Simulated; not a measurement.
# Tl2Ru5Ga9, r2SCAN +U: a self-consistent calculation at fixed positions

Program: an electronic-structure code (development build), plane waves with its own PAW datasets. The cell is a known structure type with other elements put in, then strained and with its atoms displaced. It was generated, and needn't be a real material.

## Input

Lengths are in Å, energies in eV and positions fractional. Keys for the starting density, mixing and convergence are left out.

```yaml
crystal:
  lattice:
    - [-0.096739, 6.136261, 0.074111]
    - [6.334848, -0.096739, 0.095098]
    - [3.014752, 2.938476, -6.813757]
  atoms:
    - { symbol: Tl, position: [0.491574, 0.988184, 0.012026] }
    - { symbol: Tl, position: [0.986099, 0.500838, 0.016108] }
    - { symbol: Ru, position: [0.15716, 0.172261, 0.639488] }
    - { symbol: Ru, position: [0.820896, 0.846884, 0.354506] }
    - { symbol: Ru, position: [0.736521, 0.239352, 0.503212] }
    - { symbol: Ru, position: [0.247229, 0.745122, 0.492259] }
    - { symbol: Ru, position: [0.491386, 0.518192, 0.005338] }
    - { symbol: Ga, position: [0.414155, 0.425079, 0.720334] }
    - { symbol: Ga, position: [0.461337, 0.83566, 0.700535] }
    - { symbol: Ga, position: [0.864924, 0.868237, 0.711398] }
    - { symbol: Ga, position: [0.860738, 0.456684, 0.694591] }
    - { symbol: Ga, position: [0.551285, 0.139351, 0.298613] }
    - { symbol: Ga, position: [0.559195, 0.558706, 0.300799] }
    - { symbol: Ga, position: [0.150253, 0.558863, 0.29867] }
    - { symbol: Ga, position: [0.144621, 0.138261, 0.307272] }
    - { symbol: Ga, position: [0.978513, 0.021443, 0.003002] }
kpoints:
  mp_grid: { grid: [3, 3, 3], shift: [0.0, 0.0, 0.0] }
magnetization:
  spin_polarized: false
scf:
  occupations: { method: fermi_dirac }
  lower_state_search: "off"
hamiltonian:
  pseudopotentials: { kind: paw }
  xc: r2scan
  hubbard:
    projectors: all-electron-ortho-atomic
    sites: [{ species: Ru, l: d, u_eff: 1.31 }]
basis:
  ecutwfc: 500
```

## Result

- Free energy: -86477.8153 eV per cell, -5404.8635 eV per atom (its zero depends on the PAW datasets)
- Energy extrapolated to zero smearing: -86477.7332 eV per cell
- Valence electrons: 223
- k-points at the start of the run: 14
- Spin: not polarised

Electrons near each atom are the smooth valence density's integral over a sphere (radii in Å: Tl 1.40, Ru 1.40, Ga 1.40). The spheres may overlap, only waves up to 11 Å⁻¹ are summed, and the values aren't ionic charges.

| Atom | Electrons |
|---|---|
| Tl 1 | 11.37 |
| Tl 2 | 11.35 |
| Ru 3 | 15.17 |
| Ru 4 | 15.17 |
| Ru 5 | 15.22 |
| Ru 6 | 15.32 |
| Ru 7 | 15.15 |
| Ga 8 | 12.12 |
| Ga 9 | 12.20 |
| Ga 10 | 12.33 |
| Ga 11 | 12.12 |
| Ga 12 | 12.29 |
| Ga 13 | 12.22 |
| Ga 14 | 12.25 |
| Ga 15 | 12.27 |
| Ga 16 | 12.05 |

Eigenvalues of the Hubbard occupation matrices (for one spin):

- Ru 3 4d: 0.67 0.75 0.76 0.79 0.81
- Ru 4 4d: 0.66 0.74 0.76 0.79 0.81
- Ru 5 4d: 0.66 0.72 0.73 0.83 0.85
- Ru 6 4d: 0.66 0.73 0.73 0.83 0.85
- Ru 7 4d: 0.72 0.73 0.75 0.80 0.81

Long-wave Fourier components of the smooth valence density, as its integral over the cell times exp(-iG·r), in electrons:

| h k l | d, Å | Re | Im |
|---|---|---|---|
| 0 0 1 | 6.894 | -26.1 | -2.83 |
| 0 1 0 | 5.821 | -1.77 | 0.77 |
| 0 1 1 | 5.687 | -6.97 | 0.33 |
| 1 0 0 | 5.655 | -3.69 | 0.27 |
| 1 0 1 | 5.553 | -7.31 | 3.98 |
| 1 -1 0 | 4.476 | 12.0 | 9.79 |
| 1 1 1 | 4.337 | 8.55 | -3.52 |
| 0 1 -1 | 3.775 | -6.23 | 2.93 |
| 1 -1 1 | 3.761 | 10.4 | 5.32 |
| 1 -1 -1 | 3.748 | 14.1 | -1.50 |
| 1 1 0 | 3.736 | 13.0 | 1.97 |
| 1 0 -1 | 3.722 | -4.17 | -0.99 |
| 0 1 2 | 3.666 | -3.04 | 1.09 |
| 1 0 2 | 3.635 | -0.31 | -2.02 |

This state isn't known to be the ground state.
